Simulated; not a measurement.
# PSi, a composed functional: a self-consistent calculation at fixed positions

Program: an electronic-structure code (development build), plane waves with its own PAW datasets. The cell matches entry 1541640 of the Crystallography Open Database, at 1.036 times its volume per atom.

## Input

Lengths are in Å, energies in eV and positions fractional. Keys for the starting density, mixing and convergence are left out.

```yaml
crystal:
  lattice:
    - [0.0, 2.65178531, 2.65178531]
    - [2.65178531, 0.0, 2.65178531]
    - [2.65178531, 2.65178531, 0.0]
  atoms:
    - { symbol: P, position: [0.25, 0.25, 0.25] }
    - { symbol: Si, position: [0.0, 0.0, 0.0] }
kpoints:
  mp_grid: { grid: [6, 6, 6], shift: [0.0, 0.0, 0.0] }
magnetization:
  spin_polarized: false
scf:
  occupations: { method: fermi_dirac }
  lower_state_search: "off"
hamiltonian:
  pseudopotentials: { kind: paw }
  xc:
    exchange: { pbe: { weight: 1.0, kappa: 0.995, mu: 0.1865 } }
    correlation: lda
basis:
  ecutwfc: 420
```

## Result

- Free energy: -1411.0776 eV per cell, -705.5388 eV per atom (its zero depends on the PAW datasets)
- Energy extrapolated to zero smearing: -1411.0542 eV per cell
- Valence electrons: 9
- k-points at the start of the run: 16
- Spin: not polarised

Electrons near each atom are the smooth valence density's integral over a sphere (radii in Å: P 1.39, Si 1.40). The spheres may overlap, only waves up to 11 Å⁻¹ are summed, and the values aren't ionic charges.

| Atom | Electrons |
|---|---|
| P 1 | 4.87 |
| Si 2 | 3.63 |

Long-wave Fourier components of the smooth valence density, as the integral over the cell of the density times exp(-iG·r), in electrons:

| h k l | d, Å | Re | Im |
|---|---|---|---|
| 0 0 1 | 3.062 | 1.13 | -1.90 |
| 0 1 0 | 3.062 | 1.13 | -1.90 |
| 1 0 0 | 3.062 | 1.13 | -1.90 |
| 1 1 1 | 3.062 | 1.13 | 1.90 |
| 0 1 1 | 2.652 | -0.62 | 0.00 |
| 1 0 1 | 2.652 | -0.62 | 0.00 |
| 1 1 0 | 2.652 | -0.62 | 0.00 |
| 1 2 1 | 1.875 | 0.13 | 0.00 |
| 2 1 1 | 1.875 | 0.13 | 0.00 |
| 0 1 -1 | 1.875 | 0.13 | 0.00 |
| 1 0 -1 | 1.875 | 0.13 | 0.00 |
| 1 1 2 | 1.875 | 0.13 | 0.00 |
| 1 -1 0 | 1.875 | 0.13 | 0.00 |
| 0 1 2 | 1.599 | -0.23 | -0.19 |

This state isn't known to be the ground state.
